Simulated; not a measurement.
# Sn2Mo2Co2Tl3Cl3, a composed functional: a self-consistent calculation at fixed positions

Program: an electronic-structure code (development build), plane waves with its own PAW datasets. The cell is a stack of two films. It was generated, and needn't be a real material.

## Input

Lengths are in Å, energies in eV and positions fractional. Keys for the starting density, mixing and convergence are left out.

```yaml
crystal:
  lattice:
    - [6.314898, 0.022698, 0.05123]
    - [-0.593766, 3.955871, -0.019932]
    - [0.09234, -0.043754, 11.481289]
  atoms:
    - { symbol: Sn, position: [0.363151, 0.396913, 0.105074] }
    - { symbol: Sn, position: [0.886704, 0.700849, 0.297682] }
    - { symbol: Mo, position: [0.981715, 0.210309, 0.165206] }
    - { symbol: Mo, position: [0.535648, 0.503824, 0.355421] }
    - { symbol: Co, position: [0.097821, 0.788653, 0.024835] }
    - { symbol: Co, position: [0.640387, 0.029087, 0.222011] }
    - { symbol: Tl, position: [0.542699, 0.911257, 0.526088] }
    - { symbol: Tl, position: [0.029401, 0.87352, 0.690848] }
    - { symbol: Tl, position: [0.533512, 0.915339, 0.899806] }
    - { symbol: Cl, position: [0.049326, 0.420433, 0.521937] }
    - { symbol: Cl, position: [0.524064, 0.435852, 0.729148] }
    - { symbol: Cl, position: [0.064517, 0.425296, 0.891496] }
kpoints:
  mp_grid: { grid: [3, 5, 2], shift: [0.5, 0.5, 0.0] }
magnetization:
  spin_polarized: false
scf:
  occupations: { method: fermi_dirac }
  lower_state_search: "off"
hamiltonian:
  pseudopotentials: { kind: paw }
  xc: { exchange: { b88: 0.56, slater: 0.44 }, correlation: pbesol }
basis:
  ecutwfc: 420
```

## Result

- Free energy: -69016.5754 eV per cell, -5751.3813 eV per atom (its zero depends on the PAW datasets)
- Energy extrapolated to zero smearing: -69016.3783 eV per cell
- Valence electrons: 150
- k-points at the start of the run: 16
- Spin: not polarised

Electrons near each atom are the smooth valence density's integral over a sphere (radii in Å: Sn 1.40, Mo 1.40, Co 1.39, Tl 1.40, Cl 1.28). The spheres may overlap, only waves up to 11 Å⁻¹ are summed, and the values aren't ionic charges.

| Atom | Electrons |
|---|---|
| Sn 1 | 12.35 |
| Sn 2 | 12.79 |
| Mo 3 | 12.88 |
| Mo 4 | 12.76 |
| Co 5 | 16.74 |
| Co 6 | 16.92 |
| Tl 7 | 11.30 |
| Tl 8 | 11.21 |
| Tl 9 | 11.22 |
| Cl 10 | 6.16 |
| Cl 11 | 6.15 |
| Cl 12 | 6.28 |

Long-wave Fourier components of the smooth valence density, as its integral over the cell times exp(-iG·r), in electrons:

| h k l | d, Å | Re | Im |
|---|---|---|---|
| 0 0 1 | 11.480 | 15.5 | -29.5 |
| 1 0 0 | 6.248 | -0.87 | 5.82 |
| 0 0 2 | 5.740 | -8.50 | -11.7 |
| 1 0 1 | 5.522 | 28.4 | -13.9 |
| 1 0 -1 | 5.454 | -4.01 | -20.4 |
| 1 0 2 | 4.259 | -10.3 | -40.9 |
| 1 0 -2 | 4.196 | 13.6 | -10.1 |
| 0 1 0 | 3.958 | 7.44 | 14.6 |
| 0 0 3 | 3.827 | 1.26 | 8.93 |
| 0 1 -1 | 3.751 | 13.8 | -4.04 |
| 0 1 1 | 3.733 | -2.65 | 1.12 |
| 1 -1 0 | 3.586 | -1.45 | 5.41 |
| 1 -1 1 | 3.438 | 1.48 | -5.16 |
| 1 -1 -1 | 3.408 | -13.6 | 3.72 |

This state isn't known to be the ground state.
